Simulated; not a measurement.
# CaPb3, a composed functional: a self-consistent calculation at fixed positions

Program: an electronic-structure code (development build), plane waves with its own PAW datasets. The cell matches entry 5910096 of the Crystallography Open Database, at 1.036 times its volume per atom.

## Input

Lengths are in Å, energies in eV and positions fractional. Keys for the starting density, mixing and convergence are left out.

```yaml
crystal:
  lattice:
    - [4.948171, 0.0, 0.0]
    - [0.0, 4.948171, 0.0]
    - [0.0, 0.0, 4.948171]
  atoms:
    - { symbol: Ca, position: [0.0, 0.0, 0.0] }
    - { symbol: Pb, position: [0.0, 0.5, 0.5] }
    - { symbol: Pb, position: [0.5, 0.0, 0.5] }
    - { symbol: Pb, position: [0.5, 0.5, 0.0] }
kpoints:
  mp_grid: { grid: [4, 4, 4], shift: [0.0, 0.0, 0.0] }
magnetization:
  spin_polarized: false
scf:
  occupations: { method: gaussian, width: 0.1664 }
  lower_state_search: "off"
hamiltonian:
  pseudopotentials: { kind: paw }
  xc: { exchange: slater, correlation: none }
basis:
  ecutwfc: 420
```

## Result

- Free energy: -35833.7554 eV per cell, -8958.4389 eV per atom (its zero depends on the PAW datasets)
- Energy extrapolated to zero smearing: -35833.7399 eV per cell
- Valence electrons: 52
- k-points at the start of the run: 10
- Spin: not polarised

Electrons near each atom are the smooth valence density's integral over a sphere (radii in Å: Ca 1.40, Pb 1.40). The spheres may overlap, only waves up to 11 Å⁻¹ are summed, and the values aren't ionic charges.

| Atom | Electrons |
|---|---|
| Ca 1 | 8.39 |
| Pb 2 | 11.99 |
| Pb 3 | 11.99 |
| Pb 4 | 11.99 |

Long-wave Fourier components of the smooth valence density, as its integral over the cell times exp(-iG·r), in electrons:

| h k l | d, Å | Re | Im |
|---|---|---|---|
| 0 0 1 | 4.948 | -3.17 | 0.00 |
| 0 1 0 | 4.948 | -3.17 | 0.00 |
| 1 0 0 | 4.948 | -3.17 | 0.00 |
| 0 1 1 | 3.499 | -2.41 | 0.00 |
| 0 1 -1 | 3.499 | -2.41 | 0.00 |
| 1 0 1 | 3.499 | -2.41 | 0.00 |
| 1 0 -1 | 3.499 | -2.41 | 0.00 |
| 1 1 0 | 3.499 | -2.41 | 0.00 |
| 1 -1 0 | 3.499 | -2.41 | 0.00 |
| 1 1 1 | 2.857 | 26.4 | 0.00 |
| 1 1 -1 | 2.857 | 26.4 | 0.00 |
| 1 -1 1 | 2.857 | 26.4 | 0.00 |
| 1 -1 -1 | 2.857 | 26.4 | 0.00 |
| 0 0 2 | 2.474 | 22.3 | 0.00 |

This state isn't known to be the ground state.
